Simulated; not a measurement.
# Rh4Er4Si4, PBEsol: a self-consistent calculation at fixed positions

Program: an electronic-structure code (development build), plane waves with its own PAW datasets. The cell is a known structure type with other elements put in, then strained and with its atoms displaced. It was generated, and needn't be a real material.

## Input

Lengths are in Å, energies in eV and positions fractional. Keys for the starting density, mixing and convergence are left out.

```yaml
crystal:
  lattice:
    - [6.873405, -0.001549, 0.001026]
    - [-0.000965, 4.284787, 0.00033]
    - [0.001073, 0.000553, 7.187635]
  atoms:
    - { symbol: Rh, position: [0.314783, 0.207205, 0.428174] }
    - { symbol: Rh, position: [0.136189, 0.764401, 0.951865] }
    - { symbol: Rh, position: [0.869581, 0.269963, 0.07908] }
    - { symbol: Rh, position: [0.67637, 0.717514, 0.56812] }
    - { symbol: Er, position: [0.016066, 0.27439, 0.7292] }
    - { symbol: Er, position: [0.509732, 0.799868, 0.203239] }
    - { symbol: Er, position: [0.488352, 0.252737, 0.75898] }
    - { symbol: Er, position: [0.981568, 0.818459, 0.320371] }
    - { symbol: Si, position: [0.22271, 0.291263, 0.085311] }
    - { symbol: Si, position: [0.321824, 0.717802, 0.639579] }
    - { symbol: Si, position: [0.689417, 0.238334, 0.384474] }
    - { symbol: Si, position: [0.816801, 0.697055, 0.866876] }
kpoints:
  mp_grid: { grid: [3, 4, 3], shift: [0.5, 0.0, 0.5] }
magnetization:
  spin_polarized: false
scf:
  occupations: { method: fermi_dirac }
  lower_state_search: "off"
hamiltonian:
  pseudopotentials: { kind: paw }
  xc: pbesol
basis:
  ecutwfc: 420
```

## Result

- Free energy: -75739.4615 eV per cell, -6311.6218 eV per atom (its zero depends on the PAW datasets)
- Energy extrapolated to zero smearing: -75738.4064 eV per cell
- Valence electrons: 172
- k-points at the start of the run: 19
- Spin: not polarised

Electrons near each atom are the smooth valence density's integral over a sphere (radii in Å: Rh 1.40, Er 1.40, Si 1.40). The spheres may overlap, only waves up to 11 Å⁻¹ are summed, and the values aren't ionic charges.

| Atom | Electrons |
|---|---|
| Rh 1 | 16.42 |
| Rh 2 | 16.64 |
| Rh 3 | 16.48 |
| Rh 4 | 16.59 |
| Er 5 | 20.33 |
| Er 6 | 20.16 |
| Er 7 | 20.35 |
| Er 8 | 20.18 |
| Si 9 | 3.69 |
| Si 10 | 3.61 |
| Si 11 | 3.63 |
| Si 12 | 3.83 |

Long-wave Fourier components of the smooth valence density, as the integral over the cell of the density times exp(-iG·r), in electrons:

| h k l | d, Å | Re | Im |
|---|---|---|---|
| 0 0 1 | 7.188 | -3.45 | 0.58 |
| 1 0 0 | 6.873 | 6.81 | -0.82 |
| 1 0 1 | 4.968 | 18.0 | -3.08 |
| 1 0 -1 | 4.967 | 10.5 | -1.44 |
| 0 1 0 | 4.285 | 8.51 | -2.15 |
| 0 1 1 | 3.681 | 33.6 | -16.0 |
| 0 1 -1 | 3.680 | -39.2 | 15.7 |
| 1 -1 0 | 3.637 | 7.83 | -4.31 |
| 1 1 0 | 3.635 | -10.2 | -6.74 |
| 0 0 2 | 3.594 | -22.7 | -1.54 |
| 2 0 0 | 3.437 | 39.8 | 0.92 |
| 1 -1 1 | 3.245 | -31.0 | 8.45 |
| 1 -1 -1 | 3.245 | -38.6 | 8.50 |
| 1 1 1 | 3.244 | 23.7 | -7.14 |

This state isn't known to be the ground state. Spin polarisation was switched off, and a magnetic state may lie much lower.
